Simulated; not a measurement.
# Ge4Rh4Tb2, PBE: a self-consistent calculation at fixed positions

Program: an electronic-structure code (development build), plane waves with its own PAW datasets. The cell is disordered. It was generated, and needn't be a real material.

## Input

Lengths are in Å, energies in eV and positions fractional. Keys for the starting density, mixing and convergence are left out.

```yaml
crystal:
  lattice:
    - [5.846145, -0.689169, -0.649376]
    - [0.092957, 5.393701, -0.719503]
    - [-0.71628, 0.196165, 5.719372]
  atoms:
    - { symbol: Ge, position: [0.642219, 0.858086, 0.060886] }
    - { symbol: Ge, position: [0.934986, 0.285854, 0.081488] }
    - { symbol: Ge, position: [0.667505, 0.076865, 0.427565] }
    - { symbol: Ge, position: [0.041118, 0.914757, 0.220379] }
    - { symbol: Rh, position: [0.345264, 0.193596, 0.128516] }
    - { symbol: Rh, position: [0.367641, 0.744398, 0.477921] }
    - { symbol: Rh, position: [0.460156, 0.201687, 0.72478] }
    - { symbol: Rh, position: [0.032425, 0.09942, 0.723446] }
    - { symbol: Tb, position: [0.800682, 0.576038, 0.426414] }
    - { symbol: Tb, position: [0.20506, 0.617491, 0.896205] }
kpoints:
  mp_grid: { grid: [3, 4, 3], shift: [0.0, 0.0, 0.0] }
magnetization:
  spin_polarized: false
scf:
  occupations: { method: fermi_dirac }
  lower_state_search: "off"
hamiltonian:
  pseudopotentials: { kind: paw }
  xc: pbe
basis:
  ecutwfc: 420
```

## Result

- Free energy: -62668.6811 eV per cell, -6266.8681 eV per atom (its zero depends on the PAW datasets)
- Energy extrapolated to zero smearing: -62667.8654 eV per cell
- Valence electrons: 162
- k-points at the start of the run: 19
- Spin: not polarised

Electrons near each atom are the smooth valence density's integral over a sphere (radii in Å: Ge 1.40, Rh 1.40, Tb 1.40). The spheres may overlap, only waves up to 11 Å⁻¹ are summed, and the values aren't ionic charges.

| Atom | Electrons |
|---|---|
| Ge 1 | 13.28 |
| Ge 2 | 13.32 |
| Ge 3 | 13.62 |
| Ge 4 | 13.47 |
| Rh 5 | 16.51 |
| Rh 6 | 16.23 |
| Rh 7 | 16.21 |
| Rh 8 | 16.43 |
| Tb 9 | 17.11 |
| Tb 10 | 17.10 |

Long-wave Fourier components of the smooth valence density, as the integral over the cell of the density times exp(-iG·r), in electrons:

| h k l | d, Å | Re | Im |
|---|---|---|---|
| 1 0 0 | 5.721 | 0.76 | -7.97 |
| 0 0 1 | 5.563 | 2.57 | -9.21 |
| 0 1 0 | 5.382 | 21.1 | -5.45 |
| 1 0 -1 | 4.592 | -6.07 | -14.4 |
| 1 -1 0 | 4.157 | -6.19 | 2.26 |
| 0 1 -1 | 4.130 | -10.0 | -7.54 |
| 1 1 0 | 3.719 | -3.21 | 2.09 |
| 0 1 1 | 3.650 | 11.8 | -16.0 |
| 1 0 1 | 3.573 | 28.1 | -19.3 |
| 1 1 -1 | 3.515 | -1.48 | -0.83 |
| 1 -1 -1 | 3.472 | 12.6 | 15.5 |
| 1 -1 1 | 3.204 | 1.15 | 10.3 |
| 2 0 0 | 2.860 | 3.00 | 6.27 |
| 2 0 -1 | 2.844 | -0.44 | -21.4 |

This state isn't known to be the ground state. Spin polarisation was switched off, and a magnetic state may lie much lower.
